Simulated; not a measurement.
# Rh4Gd2Pb2, PBE: a self-consistent calculation at fixed positions

Program: an electronic-structure code (development build), plane waves with its own PAW datasets. The cell is a known structure type with other elements put in, then strained and with its atoms displaced. It was generated, and needn't be a real material.

## Input

Lengths are in Å, energies in eV and positions fractional. Keys for the starting density, mixing and convergence are left out.

```yaml
crystal:
  lattice:
    - [2.288024, 3.913194, 0.042731]
    - [-2.238131, 3.884388, 0.034738]
    - [0.015991, 0.089484, 8.810843]
  atoms:
    - { symbol: Rh, position: [0.343833, 0.322898, 0.593751] }
    - { symbol: Rh, position: [0.661011, 0.665201, 0.087431] }
    - { symbol: Rh, position: [0.31512, 0.339966, 0.910157] }
    - { symbol: Rh, position: [0.671044, 0.66018, 0.419855] }
    - { symbol: Gd, position: [0.342149, 0.324692, 0.252904] }
    - { symbol: Gd, position: [0.647737, 0.674491, 0.756902] }
    - { symbol: Pb, position: [0.017787, 0.986821, 0.993768] }
    - { symbol: Pb, position: [0.003774, 0.004939, 0.508895] }
kpoints:
  mp_grid: { grid: [5, 5, 2], shift: [0.5, 0.0, 0.5] }
magnetization:
  spin_polarized: false
scf:
  occupations: { method: fermi_dirac }
  lower_state_search: "off"
hamiltonian:
  pseudopotentials: { kind: paw }
  xc: pbe
basis:
  ecutwfc: 420
```

## Result

- Free energy: -68077.9160 eV per cell, -8509.7395 eV per atom (its zero depends on the PAW datasets)
- Energy extrapolated to zero smearing: -68077.0548 eV per cell
- Valence electrons: 132
- k-points at the start of the run: 25
- Spin: not polarised

Electrons near each atom are the smooth valence density's integral over a sphere (radii in Å: Rh 1.40, Gd 1.40, Pb 1.40). The spheres may overlap, only waves up to 11 Å⁻¹ are summed, and the values aren't ionic charges.

| Atom | Electrons |
|---|---|
| Rh 1 | 16.36 |
| Rh 2 | 16.33 |
| Rh 3 | 16.39 |
| Rh 4 | 16.33 |
| Gd 5 | 15.93 |
| Gd 6 | 16.00 |
| Pb 7 | 12.33 |
| Pb 8 | 12.32 |

Long-wave Fourier components of the smooth valence density, as its integral over the cell times exp(-iG·r), in electrons:

| h k l | d, Å | Re | Im |
|---|---|---|---|
| 0 0 1 | 8.809 | 0.27 | 2.59 |
| 0 0 2 | 4.405 | 17.6 | 0.45 |
| 1 0 0 | 3.936 | -21.2 | -2.01 |
| 1 1 0 | 3.898 | -19.0 | -2.08 |
| 0 1 0 | 3.893 | -18.8 | 0.03 |
| 1 0 1 | 3.611 | 3.49 | -1.76 |
| 1 1 1 | 3.591 | -1.24 | -0.29 |
| 1 0 -1 | 3.576 | -1.74 | -1.81 |
| 0 1 1 | 3.570 | -0.12 | 2.66 |
| 0 1 -1 | 3.551 | -1.42 | 1.32 |
| 1 1 -1 | 3.538 | 0.44 | -0.91 |
| 1 0 2 | 2.954 | 17.6 | 2.36 |
| 1 1 2 | 2.949 | 15.2 | -3.61 |
| 0 0 3 | 2.937 | -1.41 | 1.92 |

This state isn't known to be the ground state.
